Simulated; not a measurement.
# Mn2DySi2, r2SCAN: a self-consistent calculation at fixed positions

Program: an electronic-structure code (development build), plane waves with its own PAW datasets. The cell is disordered. It was generated, and needn't be a real material.

## Input

Lengths are in Å, energies in eV and positions fractional. Keys for the starting density, mixing and convergence are left out.

```yaml
crystal:
  lattice:
    - [4.160902, -0.971847, -0.068447]
    - [-0.442512, 4.854564, 0.421946]
    - [0.472125, 0.731221, 4.146329]
  atoms:
    - { symbol: Mn, position: [0.771616, 0.367068, 0.156972] }
    - { symbol: Mn, position: [0.212091, 0.998941, 0.16212] }
    - { symbol: Dy, position: [0.266578, 0.424484, 0.570491] }
    - { symbol: Si, position: [0.662443, 0.853296, 0.070623] }
    - { symbol: Si, position: [0.921299, 0.766436, 0.680659] }
kpoints:
  mp_grid: { grid: [5, 4, 5], shift: [0.5, 0.0, 0.5] }
magnetization:
  spin_polarized: false
scf:
  occupations: { method: fermi_dirac }
  lower_state_search: standard
hamiltonian:
  pseudopotentials: { kind: paw }
  xc: r2scan
basis:
  ecutwfc: 500
```

## Result

- Free energy: -19697.1256 eV per cell, -3939.4251 eV per atom (its zero depends on the PAW datasets)
- Energy extrapolated to zero smearing: -19696.9412 eV per cell
- Valence electrons: 58
- k-points at the start of the run: 51
- Spin: not polarised

Electrons near each atom are the smooth valence density's integral over a sphere (radii in Å: Mn 1.40, Dy 1.40, Si 1.40). The spheres may overlap, only waves up to 11 Å⁻¹ are summed, and the values aren't ionic charges.

| Atom | Electrons |
|---|---|
| Mn 1 | 14.64 |
| Mn 2 | 14.95 |
| Dy 3 | 18.09 |
| Si 4 | 3.94 |
| Si 5 | 3.87 |

Long-wave Fourier components of the smooth valence density, as the integral over the cell of the density times exp(-iG·r), in electrons:

| h k l | d, Å | Re | Im |
|---|---|---|---|
| 0 1 0 | 4.462 | -8.28 | -12.3 |
| 0 0 1 | 4.065 | 0.45 | -13.1 |
| 1 0 0 | 4.014 | 3.64 | -12.2 |
| 1 -1 0 | 3.666 | 2.51 | -5.75 |
| 0 1 1 | 3.531 | 8.65 | -7.37 |
| 1 0 1 | 3.084 | 7.61 | 10.1 |
| 1 -1 -1 | 2.865 | 7.12 | -24.5 |
| 1 0 -1 | 2.673 | -2.33 | 14.0 |
| 0 1 -1 | 2.661 | 15.0 | 8.36 |
| 1 -1 1 | 2.599 | -24.2 | -8.04 |
| 1 1 0 | 2.581 | 3.45 | -5.24 |
| 1 1 1 | 2.479 | -10.5 | -26.2 |
| 1 -2 0 | 2.311 | 1.52 | -15.3 |
| 0 2 1 | 2.234 | 2.39 | -6.42 |

This state isn't known to be the ground state. Spin polarisation was switched off, and a magnetic state may lie much lower.
